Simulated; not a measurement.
# Cl2O8Cu4P2, PBE: a self-consistent calculation at fixed positions

Program: an electronic-structure code (development build), plane waves with its own PAW datasets. The cell is a slab in vacuum. It was generated, and needn't be a real material.

## Input

Lengths are in Å, energies in eV and positions fractional. Keys for the starting density, mixing and convergence are left out.

```yaml
crystal:
  lattice:
    - [5.074378, 0.0, 0.0]
    - [0.536504, -6.708482, 0.0]
    - [0.0, 0.0, 22.24797342]
  atoms:
    - { symbol: Cl, position: [0.160591, 0.234221, 0.3855904] }
    - { symbol: Cl, position: [0.830004, 0.724735, 0.53138891] }
    - { symbol: O, position: [0.689984, 0.183184, 0.47175285] }
    - { symbol: O, position: [0.297977, 0.754935, 0.61794273] }
    - { symbol: O, position: [0.313157, 0.783903, 0.4451356] }
    - { symbol: O, position: [0.679882, 0.15255, 0.58918542] }
    - { symbol: Cu, position: [0.001043, 0.955279, 0.60491986] }
    - { symbol: Cu, position: [0.000321, 0.976912, 0.4579162] }
    - { symbol: O, position: [0.321432, 0.41894, 0.53047962] }
    - { symbol: O, position: [0.669383, 0.546394, 0.38348528] }
    - { symbol: O, position: [0.238866, 0.037419, 0.53037168] }
    - { symbol: O, position: [0.749217, 0.928668, 0.38569212] }
    - { symbol: Cu, position: [0.657392, 0.265382, 0.38205727] }
    - { symbol: Cu, position: [0.341943, 0.696607, 0.52807243] }
    - { symbol: P, position: [0.486264, 0.219427, 0.5293001] }
    - { symbol: P, position: [0.514695, 0.748927, 0.38316691] }
kpoints:
  mp_grid: { grid: [4, 3, 1], shift: [0.5, 0.0, 0.0] }
magnetization:
  spin_polarized: false
scf:
  occupations: { method: fermi_dirac, width: 0.021 }
  lower_state_search: "off"
hamiltonian:
  pseudopotentials: { kind: paw }
  xc: pbe
efield:
  axis: 3
  dipole_correction: true
basis:
  ecutwfc: 420
```

## Result

- Free energy: -34702.5425 eV per cell, -2168.9089 eV per atom (its zero depends on the PAW datasets)
- Energy extrapolated to zero smearing: -34702.5269 eV per cell
- Valence electrons: 148
- k-points at the start of the run: 6
- Spin: not polarised

Electrons near each atom are the smooth valence density's integral over a sphere (radii in Å: Cl 1.28, O 0.95, Cu 1.40, P 1.39). The spheres may overlap, only waves up to 11 Å⁻¹ are summed, and the values aren't ionic charges.

| Atom | Electrons |
|---|---|
| Cl 1 | 6.18 |
| Cl 2 | 6.20 |
| O 3 | 5.75 |
| O 4 | 5.37 |
| O 5 | 5.70 |
| O 6 | 5.64 |
| Cu 7 | 18.34 |
| Cu 8 | 18.60 |
| O 9 | 5.85 |
| O 10 | 5.84 |
| O 11 | 5.60 |
| O 12 | 5.58 |
| Cu 13 | 18.40 |
| Cu 14 | 18.76 |
| P 15 | 7.49 |
| P 16 | 6.60 |

Long-wave Fourier components of the smooth valence density, as its integral over the cell times exp(-iG·r), in electrons:

| h k l | d, Å | Re | Im |
|---|---|---|---|
| 0 0 1 | 22.248 | -128 | -9.87 |
| 0 0 2 | 11.124 | 76.8 | 12.3 |
| 0 0 3 | 7.416 | -19.6 | -5.19 |
| 0 1 0 | 6.708 | 34.4 | 7.93 |
| 0 1 1 | 6.423 | -45.9 | -2.81 |
| 0 1 -1 | 6.423 | -14.1 | -16.4 |
| 0 1 2 | 5.745 | 42.0 | 5.04 |
| 0 1 -2 | 5.745 | -5.31 | 21.9 |
| 0 0 4 | 5.562 | -19.3 | -6.91 |
| 1 0 0 | 5.058 | 1.88 | -0.36 |
| 0 1 3 | 4.975 | -23.7 | -14.4 |
| 0 1 -3 | 4.975 | 15.9 | -19.3 |
| 1 0 1 | 4.932 | 14.9 | 14.9 |
| 1 0 -1 | 4.932 | -19.2 | -6.26 |

This state isn't known to be the ground state.
